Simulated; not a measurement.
# Ba2Sb4, LDA: a self-consistent calculation at fixed positions

Program: an electronic-structure code (development build), plane waves with its own PAW datasets. The cell is a known structure type with other elements put in, at an estimated volume, with no exact symmetry. It was generated, and needn't be a real material.

## Input

Lengths are in Å, energies in eV and positions fractional. Keys for the starting density, mixing and convergence are left out.

```yaml
crystal:
  lattice:
    - [5.20132379, -0.15503396, 0.00991592]
    - [-0.13047549, 4.44112516, 0.07347884]
    - [-1.88040971, 0.21241467, 9.53006546]
  atoms:
    - { symbol: Ba, position: [0.455751, 0.210931, 0.291193] }
    - { symbol: Ba, position: [0.551579, 0.789792, 0.714499] }
    - { symbol: Sb, position: [0.858021, 0.260625, 0.048646] }
    - { symbol: Sb, position: [0.156666, 0.757256, 0.9864] }
    - { symbol: Sb, position: [0.024894, 0.255427, 0.582997] }
    - { symbol: Sb, position: [0.94518, 0.763121, 0.405088] }
kpoints:
  mp_grid: { grid: [4, 4, 2], shift: [0.5, 0.0, 0.0] }
magnetization:
  spin_polarized: false
scf:
  occupations: { method: cold, width: 0.2629 }
  lower_state_search: "off"
hamiltonian:
  pseudopotentials: { kind: paw }
  xc: lda
basis:
  ecutwfc: 420
```

## Result

- Free energy: -36906.5338 eV per cell, -6151.0890 eV per atom (its zero depends on the PAW datasets)
- Energy extrapolated to zero smearing: -36906.5431 eV per cell
- Valence electrons: 80
- k-points at the start of the run: 16
- Spin: not polarised

Electrons near each atom are the smooth valence density's integral over a sphere (radii in Å: Ba 1.40, Sb 1.40). The spheres may overlap, only waves up to 11 Å⁻¹ are summed, and the values aren't ionic charges.

| Atom | Electrons |
|---|---|
| Ba 1 | 7.38 |
| Ba 2 | 7.34 |
| Sb 3 | 13.12 |
| Sb 4 | 13.11 |
| Sb 5 | 13.19 |
| Sb 6 | 13.19 |

Long-wave Fourier components of the smooth valence density, as the integral over the cell of the density times exp(-iG·r), in electrons:

| h k l | d, Å | Re | Im |
|---|---|---|---|
| 0 0 1 | 9.530 | -0.55 | -3.88 |
| 1 0 0 | 5.100 | 25.5 | 1.82 |
| 1 0 -1 | 4.901 | -6.20 | -0.74 |
| 0 0 2 | 4.765 | 20.8 | -3.59 |
| 0 1 0 | 4.434 | 3.19 | -0.06 |
| 1 0 1 | 4.178 | 0.30 | -4.49 |
| 0 1 1 | 4.072 | -3.73 | 0.74 |
| 0 1 -1 | 3.970 | 1.11 | 1.53 |
| 1 0 -2 | 3.868 | 25.7 | 1.25 |
| 1 -1 0 | 3.435 | -10.3 | 0.64 |
| 1 -1 -1 | 3.403 | -4.32 | -1.55 |
| 0 1 2 | 3.301 | -22.5 | 1.70 |
| 1 1 0 | 3.263 | 6.87 | -1.61 |
| 0 1 -2 | 3.193 | 18.7 | -1.29 |

This state isn't known to be the ground state.
